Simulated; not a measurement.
# Ge4Lu4Au4, r2SCAN: a self-consistent calculation at fixed positions

Program: an electronic-structure code (development build), plane waves with its own PAW datasets. The cell is a slab in vacuum. It was generated, and needn't be a real material.

## Input

Lengths are in Å, energies in eV and positions fractional. Keys for the starting density, mixing and convergence are left out.

```yaml
crystal:
  lattice:
    - [4.47761, 0.0, 0.0]
    - [0.10687, -7.202752, 0.0]
    - [0.0, 0.0, 16.240793]
  atoms:
    - { symbol: Ge, position: [0.093055, 0.283522, 0.189892] }
    - { symbol: Ge, position: [0.63915, 0.319759, 0.436522] }
    - { symbol: Ge, position: [0.608636, 0.82195, 0.120213] }
    - { symbol: Ge, position: [0.177609, 0.813338, 0.347864] }
    - { symbol: Lu, position: [0.117622, 0.04032, 0.047799] }
    - { symbol: Lu, position: [0.62301, 0.988521, 0.284601] }
    - { symbol: Lu, position: [0.077297, 0.499971, 0.043789] }
    - { symbol: Lu, position: [0.595371, 0.549402, 0.275727] }
    - { symbol: Au, position: [0.091939, 0.710457, 0.184246] }
    - { symbol: Au, position: [0.595801, 0.726148, 0.43015] }
    - { symbol: Au, position: [0.599101, 0.212808, 0.104516] }
    - { symbol: Au, position: [0.161408, 0.231047, 0.362101] }
kpoints:
  mp_grid: { grid: [4, 3, 1], shift: [0.5, 0.0, 0.0] }
magnetization:
  spin_polarized: false
scf:
  occupations: { method: gaussian, width: 0.0513 }
  lower_state_search: "off"
hamiltonian:
  pseudopotentials: { kind: paw }
  xc: r2scan
basis:
  ecutwfc: 500
```

## Result

- Free energy: -128841.3331 eV per cell, -10736.7778 eV per atom (its zero depends on the PAW datasets)
- Energy extrapolated to zero smearing: -128841.3254 eV per cell
- Valence electrons: 232
- k-points at the start of the run: 6
- Spin: not polarised

Electrons near each atom are the smooth valence density's integral over a sphere (radii in Å: Ge 1.40, Lu 1.40, Au 1.40). The spheres may overlap, only waves up to 11 Å⁻¹ are summed, and the values aren't ionic charges.

| Atom | Electrons |
|---|---|
| Ge 1 | 12.95 |
| Ge 2 | 12.67 |
| Ge 3 | 13.05 |
| Ge 4 | 13.14 |
| Lu 5 | 22.86 |
| Lu 6 | 22.88 |
| Lu 7 | 22.72 |
| Lu 8 | 22.83 |
| Au 9 | 18.07 |
| Au 10 | 17.86 |
| Au 11 | 18.03 |
| Au 12 | 17.87 |

Long-wave Fourier components of the smooth valence density, as its integral over the cell times exp(-iG·r), in electrons:

| h k l | d, Å | Re | Im |
|---|---|---|---|
| 0 0 1 | 16.241 | 25.5 | -152 |
| 0 0 2 | 8.120 | -7.26 | -7.75 |
| 0 1 0 | 7.203 | 2.07 | 1.90 |
| 0 1 1 | 6.584 | 12.9 | -13.5 |
| 0 1 -1 | 6.584 | -1.94 | -6.62 |
| 0 0 3 | 5.414 | 27.9 | -49.5 |
| 0 1 2 | 5.388 | -8.37 | -17.7 |
| 0 1 -2 | 5.388 | 3.54 | -14.8 |
| 1 0 0 | 4.477 | -4.28 | -1.79 |
| 0 1 3 | 4.327 | -5.15 | -12.4 |
| 0 1 -3 | 4.327 | 27.3 | -0.12 |
| 1 0 1 | 4.316 | 43.5 | -9.26 |
| 1 0 -1 | 4.316 | 35.0 | -34.1 |
| 0 0 4 | 4.060 | -5.06 | -32.9 |

This state isn't known to be the ground state.
